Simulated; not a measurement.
# F10Zn2B2, r2SCAN: a self-consistent calculation at fixed positions

Program: an electronic-structure code (development build), plane waves with its own PAW datasets. The cell is a known structure type with other elements put in, at an estimated volume. It was generated, and needn't be a real material.

## Input

Lengths are in Å, energies in eV and positions fractional. Keys for the starting density, mixing and convergence are left out.

```yaml
crystal:
  lattice:
    - [6.464183, 0.0, 0.0]
    - [0.0, 6.464183, 0.0]
    - [0.0, 0.0, 3.870694]
  atoms:
    - { symbol: F, position: [0.3136, 0.5914, 0.1984] }
    - { symbol: F, position: [0.9086, 0.3136, 0.1984] }
    - { symbol: F, position: [0.1864, 0.9086, 0.1984] }
    - { symbol: F, position: [0.5914, 0.1864, 0.1984] }
    - { symbol: F, position: [0.6864, 0.4086, 0.8016] }
    - { symbol: F, position: [0.0914, 0.6864, 0.8016] }
    - { symbol: F, position: [0.8136, 0.0914, 0.8016] }
    - { symbol: F, position: [0.4086, 0.8136, 0.8016] }
    - { symbol: F, position: [0.25, 0.25, 0.6934] }
    - { symbol: F, position: [0.75, 0.75, 0.3066] }
    - { symbol: Zn, position: [0.25, 0.25, 0.19236] }
    - { symbol: Zn, position: [0.75, 0.75, 0.80764] }
    - { symbol: B, position: [0.25, 0.75, 0.0] }
    - { symbol: B, position: [0.75, 0.25, 0.0] }
kpoints:
  mp_grid: { grid: [3, 3, 5], shift: [0.5, 0.5, 0.0] }
magnetization:
  spin_polarized: false
scf:
  occupations: { method: cold, width: 0.1745 }
  lower_state_search: "off"
hamiltonian:
  pseudopotentials: { kind: paw }
  xc: r2scan
total_charge: -1
basis:
  ecutwfc: 500
```

## Result

- Free energy: -15065.1647 eV per cell, -1076.0832 eV per atom (its zero depends on the PAW datasets)
- Energy extrapolated to zero smearing: -15065.1652 eV per cell
- Valence electrons: 101
- k-points at the start of the run: 9
- Spin: not polarised

Electrons near each atom are the smooth valence density's integral over a sphere (radii in Å: F 0.96, Zn 1.40, B 1.15). The spheres may overlap, only waves up to 11 Å⁻¹ are summed, and the values aren't ionic charges.

| Atom | Electrons |
|---|---|
| F 1 | 6.93 |
| F 2 | 6.93 |
| F 3 | 6.93 |
| F 4 | 6.93 |
| F 5 | 6.93 |
| F 6 | 6.93 |
| F 7 | 6.93 |
| F 8 | 6.93 |
| F 9 | 6.75 |
| F 10 | 6.75 |
| Zn 11 | 11.39 |
| Zn 12 | 11.39 |
| B 13 | 7.28 |
| B 14 | 7.28 |

Long-wave Fourier components of the smooth valence density, as its integral over the cell times exp(-iG·r), in electrons:

| h k l | d, Å | Re | Im |
|---|---|---|---|
| 1 1 0 | 4.571 | -3.64 | 0.00 |
| 1 -1 0 | 4.571 | 3.64 | 0.00 |
| 0 0 1 | 3.871 | 20.8 | 0.00 |
| 0 1 1 | 3.321 | -13.8 | 0.00 |
| 0 1 -1 | 3.321 | 13.8 | 0.00 |
| 1 0 1 | 3.321 | -13.8 | 0.00 |
| 1 0 -1 | 3.321 | 13.8 | 0.00 |
| 0 2 0 | 3.232 | -37.8 | 0.00 |
| 2 0 0 | 3.232 | -37.8 | 0.00 |
| 1 1 1 | 2.954 | 6.94 | 0.00 |
| 1 1 -1 | 2.954 | 6.94 | 0.00 |
| 1 -1 1 | 2.954 | -6.94 | 0.00 |
| 1 -1 -1 | 2.954 | -6.94 | 0.00 |
| 0 2 1 | 2.481 | -5.27 | 0.00 |

This state isn't known to be the ground state.
